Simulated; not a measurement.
# PbTiO3, a composed functional: a self-consistent calculation at fixed positions

Program: an electronic-structure code (development build), plane waves with its own PAW datasets. The cell matches entry 2107527 of the Crystallography Open Database, at 0.968 times its volume per atom.

## Input

Lengths are in Å, energies in eV and positions fractional. Keys for the starting density, mixing and convergence are left out.

```yaml
crystal:
  lattice:
    - [3.90523531, 0.0, 0.0]
    - [0.0, 3.90523531, 0.0]
    - [0.0, 0.0, 3.98329252]
  atoms:
    - { symbol: Pb, position: [0.0, 0.0, 0.0] }
    - { symbol: Ti, position: [0.5, 0.5, 0.523] }
    - { symbol: O, position: [0.5, 0.5, 0.066] }
    - { symbol: O, position: [0.5, 0.0, 0.567] }
    - { symbol: O, position: [0.0, 0.5, 0.567] }
kpoints:
  mp_grid: { grid: [5, 5, 5], shift: [0.5, 0.5, 0.0] }
magnetization:
  spin_polarized: false
scf:
  occupations: { method: fermi_dirac }
  lower_state_search: "off"
hamiltonian:
  pseudopotentials: { kind: paw }
  xc: { exchange: { rpw86: 0.78, pbe: 0.22 }, correlation: pbe }
basis:
  ecutwfc: 420
```

## Result

- Free energy: -16207.8455 eV per cell, -3241.5691 eV per atom (its zero depends on the PAW datasets)
- Energy extrapolated to zero smearing: -16207.8455 eV per cell
- Valence electrons: 44
- k-points at the start of the run: 18
- Spin: not polarised

Electrons near each atom are the smooth valence density's integral over a sphere (radii in Å: Pb 1.40, Ti 1.40, O 0.95). The spheres may overlap, only waves up to 11 Å⁻¹ are summed, and the values aren't ionic charges.

| Atom | Electrons |
|---|---|
| Pb 1 | 11.82 |
| Ti 2 | 12.06 |
| O 3 | 5.72 |
| O 4 | 5.73 |
| O 5 | 5.73 |

Long-wave Fourier components of the smooth valence density, as its integral over the cell times exp(-iG·r), in electrons:

| h k l | d, Å | Re | Im |
|---|---|---|---|
| 0 0 1 | 3.983 | -3.83 | 3.33 |
| 0 1 0 | 3.905 | -4.37 | 0.00 |
| 1 0 0 | 3.905 | -4.37 | 0.00 |
| 0 1 1 | 2.789 | 9.65 | 0.76 |
| 0 1 -1 | 2.789 | 9.65 | -0.76 |
| 1 0 1 | 2.789 | 9.65 | 0.76 |
| 1 0 -1 | 2.789 | 9.65 | -0.76 |
| 1 1 0 | 2.761 | 9.24 | 0.00 |
| 1 -1 0 | 2.761 | 9.24 | 0.00 |
| 1 1 1 | 2.269 | 9.56 | -3.60 |
| 1 1 -1 | 2.269 | 9.56 | 3.60 |
| 1 -1 1 | 2.269 | 9.56 | -3.60 |
| 1 -1 -1 | 2.269 | 9.56 | 3.60 |
| 0 0 2 | 1.992 | 14.9 | -8.16 |

This state isn't known to be the ground state.
